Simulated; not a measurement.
# Fe2K2S4, LDA +U: a self-consistent calculation at fixed positions

Program: an electronic-structure code (development build), plane waves with its own PAW datasets. The cell is strained, with displaced atoms. It was generated, and needn't be a real material.

## Input

Lengths are in Å, energies in eV and positions fractional. Keys for the starting density, mixing and convergence are left out.

```yaml
crystal:
  lattice:
    - [3.463715, 5.622398, 0.049626]
    - [3.538332, -5.669216, 0.030651]
    - [2.066805, -0.02258, -4.945919]
  symmetry: { detect: false, time_reversal: true }
  atoms:
    - { symbol: Fe, position: [0.993895, 0.992507, 0.754888], spin: 4.0 }
    - { symbol: Fe, position: [0.996521, 0.994504, 0.256226], spin: 4.0 }
    - { symbol: K, position: [0.348793, 0.648942, 0.745721] }
    - { symbol: K, position: [0.654486, 0.353448, 0.249549] }
    - { symbol: S, position: [0.315729, 0.086213, 0.874212] }
    - { symbol: S, position: [0.911263, 0.686165, 0.629341] }
    - { symbol: S, position: [0.682168, 0.919127, 0.125852] }
    - { symbol: S, position: [0.08882, 0.318177, 0.379831] }
kpoints:
  mp_grid: { grid: [3, 3, 4], shift: [0.0, 0.5, 0.5] }
magnetization:
  spin_polarized: true
  magnetic_field: 173.41
scf:
  occupations: { method: fermi_dirac }
  lower_state_search: standard
hamiltonian:
  pseudopotentials: { kind: paw }
  xc: lda
  hubbard:
    projectors: all-electron-ortho-atomic
    sites: [{ species: Fe, l: d, u_eff: 5.8 }]
total_charge: 1
basis:
  ecutwfc: 420
```

## Result

- Free energy: -15314.1196 eV per cell, -1914.2650 eV per atom (its zero depends on the PAW datasets)
- Energy extrapolated to zero smearing: -15314.0374 eV per cell
- Valence electrons: 73
- k-points at the start of the run: 18
- Spin: collinear
- Total spin moment of the cell: about 0.1 μB

Electrons near each atom are the smooth valence density's integral over a sphere (radii in Å: Fe 1.40, K 1.40, S 1.32). The spheres may overlap, only waves up to 11 Å⁻¹ are summed, and the values aren't ionic charges. The spin moments are the program's own, from other spheres that don't overlap.

| Atom | Electrons | Spin moment, μB |
|---|---|---|
| Fe 1 | 15.69 | -3.37 |
| Fe 2 | 15.61 | 3.43 |
| K 3 | 7.80 | 0.00 |
| K 4 | 7.80 | 0.00 |
| S 5 | 5.23 | 0.00 |
| S 6 | 5.29 | -0.01 |
| S 7 | 5.24 | 0.04 |
| S 8 | 5.20 | 0.03 |

Long-wave Fourier components of the smooth valence density, as its integral over the cell times exp(-iG·r), in electrons:

| h k l | d, Å | Re | Im |
|---|---|---|---|
| 0 1 0 | 5.654 | 24.0 | 1.13 |
| 1 -1 0 | 5.645 | 26.2 | -0.24 |
| 1 0 0 | 5.601 | 24.1 | 0.91 |
| 0 0 1 | 4.969 | -0.33 | 0.19 |
| 0 1 1 | 4.545 | -5.77 | -0.08 |
| 1 0 1 | 4.506 | 5.51 | 0.32 |
| 1 -1 -1 | 3.737 | 1.19 | -0.54 |
| 1 -1 1 | 3.723 | -1.70 | -0.06 |
| 1 1 1 | 3.353 | -0.72 | -0.06 |
| 1 -2 0 | 3.272 | 31.5 | -1.19 |
| 1 1 0 | 3.246 | 24.7 | 1.59 |
| 0 1 -1 | 3.242 | 15.7 | -0.14 |
| 2 -1 0 | 3.241 | 31.8 | 0.19 |
| 1 0 -1 | 3.236 | -15.5 | 0.13 |

This state isn't known to be the ground state.
